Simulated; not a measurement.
# Lu, B3LYP5: a self-consistent calculation at fixed positions

Program: an electronic-structure code (development build), plane waves with its own PAW datasets. The system is an isolated atom, molecule or cluster in a periodic box.

## Input

Lengths are in Å, energies in eV and positions fractional. Keys for the starting density, mixing and convergence are left out.

```yaml
crystal:
  lattice:
    - [9.853627, 0.0, 0.0]
    - [0.0, 10.296426, 0.0]
    - [0.0, 0.0, 9.933766]
  atoms:
    - { symbol: Lu, position: [0.5, 0.5, 0.5], spin: 1.0 }
kpoints:
  mp_grid: { grid: [1, 1, 1], shift: [0, 0, 0] }
magnetization:
  spin_polarized: true
scf:
  occupations: { method: gaussian, width: 0.0297 }
hamiltonian:
  pseudopotentials: { kind: paw }
  xc: b3lyp5
basis:
  ecutwfc: 420
```

## Result

- Free energy: -14733.2270 eV per cell, -14733.2270 eV per atom (its zero depends on the PAW datasets)
- Valence electrons: 25
- k-points at the start of the run: 1
- Spin: collinear
- Total spin moment of the cell: about 1.0 μB

Electrons near each atom are the smooth valence density's integral over a sphere (radii in Å: Lu 1.40). The spheres may overlap, only waves up to 11 Å⁻¹ are summed, and the values aren't ionic charges. The spin moments are the program's own, from other spheres that don't overlap.

| Atom | Electrons | Spin moment, μB |
|---|---|---|
| Lu 1 | 22.71 | 0.99 |

Long-wave Fourier components of the smooth valence density, as its integral over the cell times exp(-iG·r), in electrons:

| h k l | d, Å | Re | Im |
|---|---|---|---|
| 0 1 0 | 10.296 | -23.9 | 0.00 |
| 0 0 1 | 9.934 | -23.8 | 0.00 |
| 1 0 0 | 9.854 | -23.8 | 0.00 |
| 0 1 1 | 7.149 | 22.9 | 0.00 |
| 0 1 -1 | 7.149 | 22.9 | 0.00 |
| 1 1 0 | 7.119 | 22.8 | 0.00 |
| 1 -1 0 | 7.119 | 22.8 | 0.00 |
| 1 0 1 | 6.996 | 22.7 | 0.00 |
| 1 0 -1 | 6.996 | 22.7 | 0.00 |
| 1 1 1 | 5.787 | -21.9 | 0.00 |
| 1 1 -1 | 5.787 | -21.9 | 0.00 |
| 1 -1 1 | 5.787 | -21.9 | 0.00 |
| 1 -1 -1 | 5.787 | -21.9 | 0.00 |
| 0 2 0 | 5.148 | 21.5 | 0.00 |

This state isn't known to be the ground state.
